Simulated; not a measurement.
# B4Tm2, RPBE with spin-orbit coupling: a self-consistent calculation at fixed positions

Program: an electronic-structure code (development build), plane waves with its own PAW datasets. The cell is a known structure type with other elements put in, at an estimated volume. It was generated, and needn't be a real material.

## Input

Lengths are in Å, energies in eV and positions fractional. Keys for the starting density, mixing and convergence are left out.

```yaml
crystal:
  lattice:
    - [6.526018, 0.0, 0.0]
    - [-1.631505, 2.825849, 0.0]
    - [0.0, 0.0, 3.849525]
  atoms:
    - { symbol: B, position: [0.16665, 0.6667, 0.5] }
    - { symbol: B, position: [0.66665, 0.6667, 0.5] }
    - { symbol: B, position: [0.3333, 0.3333, 0.5] }
    - { symbol: B, position: [0.8333, 0.3333, 0.5] }
    - { symbol: Tm, position: [0.0, 0.0, 0.0], spin: 2, spin_axis: [0.0, 0.0, 1.0] }
    - { symbol: Tm, position: [0.5, 0.0, 0.0], spin: -2, spin_axis: [0.0, 0.0, 1.0] }
kpoints:
  mp_grid: { grid: [3, 6, 5], shift: [0.5, 0.0, 0.5] }
magnetization:
  noncollinear: true
  spin_orbit: true
scf:
  occupations: { method: methfessel_paxton, width: 0.296 }
hamiltonian:
  pseudopotentials: { kind: paw_fr }
  xc: rpbe
basis:
  ecutwfc: 420
```

## Result

- Free energy: -26507.8481 eV per cell, -4417.9747 eV per atom (its zero depends on the PAW datasets)
- Energy extrapolated to zero smearing: -26507.8191 eV per cell
- Valence electrons: 58
- k-points at the start of the run: 30
- Spin: spinor wavefunctions
- Total spin moment of the cell: about (0.0, 0.0, 0.0) μB

Electrons near each atom are the smooth valence density's integral over a sphere (radii in Å: B 1.15, Tm 1.40). The spheres may overlap, only waves up to 11 Å⁻¹ are summed, and the values aren't ionic charges. The spin moments are the program's own, under a smooth weight round each atom that overlaps its neighbours', so an atom can show some of a neighbour's spin and they needn't add up to the total.

| Atom | Electrons | Spin moment (x, y, z), μB |
|---|---|---|
| B 1 | 2.94 | 0.00, 0.00, 0.00 |
| B 2 | 2.94 | 0.00, 0.00, 0.00 |
| B 3 | 2.94 | 0.00, 0.00, 0.00 |
| B 4 | 2.94 | 0.00, 0.00, 0.00 |
| Tm 5 | 21.02 | 0.00, 0.00, 1.30 |
| Tm 6 | 21.02 | 0.00, 0.00, -1.30 |

Long-wave Fourier components of the smooth valence density, as its integral over the cell times exp(-iG·r), in electrons:

| h k l | d, Å | Re | Im |
|---|---|---|---|
| 0 0 1 | 3.849 | 28.0 | 0.00 |
| 0 1 0 | 2.826 | 27.7 | 0.00 |
| 2 -1 0 | 2.826 | 27.7 | 0.00 |
| 2 0 0 | 2.826 | 27.7 | 0.00 |
| 0 1 1 | 2.278 | 27.5 | 0.00 |
| 0 1 -1 | 2.278 | 27.5 | 0.00 |
| 2 -1 1 | 2.278 | 27.5 | 0.00 |
| 2 -1 -1 | 2.278 | 27.5 | 0.00 |
| 2 0 1 | 2.278 | 27.5 | 0.00 |
| 2 0 -1 | 2.278 | 27.5 | 0.00 |
| 0 0 2 | 1.925 | 23.6 | 0.00 |
| 2 -2 0 | 1.631 | 18.6 | 0.00 |
| 2 1 0 | 1.631 | 18.6 | 0.00 |
| 4 -1 0 | 1.631 | 18.6 | 0.00 |

A later search on this cell and these settings reached a state 1.1 meV per atom lower, so the state above isn't the ground state. An open f shell has many self-consistent states, and a run often ends in a higher one.
